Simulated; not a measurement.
# Tl3Se3Bi, PBE: a self-consistent calculation at fixed positions

Program: an electronic-structure code (development build), plane waves with its own PAW datasets. The cell is a known structure type with other elements put in, at an estimated volume. It was generated, and needn't be a real material.

## Input

Lengths are in Å, energies in eV and positions fractional. Keys for the starting density, mixing and convergence are left out.

```yaml
crystal:
  lattice:
    - [5.050706, 2.916023, 2.420112]
    - [-5.050706, 2.916023, 2.420112]
    - [0.0, -5.832056, 2.420112]
  atoms:
    - { symbol: Tl, position: [0.2052, 0.2052, 0.5896] }
    - { symbol: Tl, position: [0.5896, 0.2052, 0.2052] }
    - { symbol: Tl, position: [0.2052, 0.5896, 0.2052] }
    - { symbol: Se, position: [0.6532, 0.6532, 0.0376] }
    - { symbol: Se, position: [0.0376, 0.6532, 0.6532] }
    - { symbol: Se, position: [0.6532, 0.0376, 0.6532] }
    - { symbol: Bi, position: [0.745, 0.745, 0.745] }
kpoints:
  mp_grid: { grid: [3, 3, 3], shift: [0.5, 0.5, 0.5] }
magnetization:
  spin_polarized: false
scf:
  occupations: { method: methfessel_paxton, width: 0.013 }
  lower_state_search: "off"
hamiltonian:
  pseudopotentials: { kind: paw }
  xc: pbe
basis:
  ecutwfc: 420
```

## Result

- Free energy: -63133.4830 eV per cell, -9019.0690 eV per atom (its zero depends on the PAW datasets)
- Energy extrapolated to zero smearing: -63133.4830 eV per cell
- Valence electrons: 102
- k-points at the start of the run: 6
- Spin: not polarised

Electrons near each atom are the smooth valence density's integral over a sphere (radii in Å: Tl 1.40, Se 1.40, Bi 1.40). The spheres may overlap, only waves up to 11 Å⁻¹ are summed, and the values aren't ionic charges.

| Atom | Electrons |
|---|---|
| Tl 1 | 11.17 |
| Tl 2 | 11.17 |
| Tl 3 | 11.17 |
| Se 4 | 15.20 |
| Se 5 | 15.20 |
| Se 6 | 15.20 |
| Bi 7 | 13.46 |

Long-wave Fourier components of the smooth valence density, as its integral over the cell times exp(-iG·r), in electrons:

| h k l | d, Å | Re | Im |
|---|---|---|---|
| 0 0 1 | 5.587 | -5.87 | 17.4 |
| 0 1 0 | 5.587 | -5.87 | 17.4 |
| 1 0 0 | 5.587 | -5.87 | 17.4 |
| 0 1 -1 | 5.051 | -0.34 | 0.00 |
| 1 0 -1 | 5.051 | -0.34 | 0.00 |
| 1 -1 0 | 5.051 | -0.34 | 0.00 |
| 1 1 -1 | 3.747 | 11.5 | 8.12 |
| 1 -1 1 | 3.747 | 11.5 | 8.12 |
| 1 -1 -1 | 3.747 | 11.5 | -8.12 |
| 0 1 1 | 3.353 | -23.5 | 20.9 |
| 1 0 1 | 3.353 | -23.5 | 20.9 |
| 1 1 0 | 3.353 | -23.5 | 20.9 |
| 0 2 -1 | 3.009 | -5.79 | 1.44 |
| 1 -2 0 | 3.009 | -5.79 | -1.44 |

This state isn't known to be the ground state.
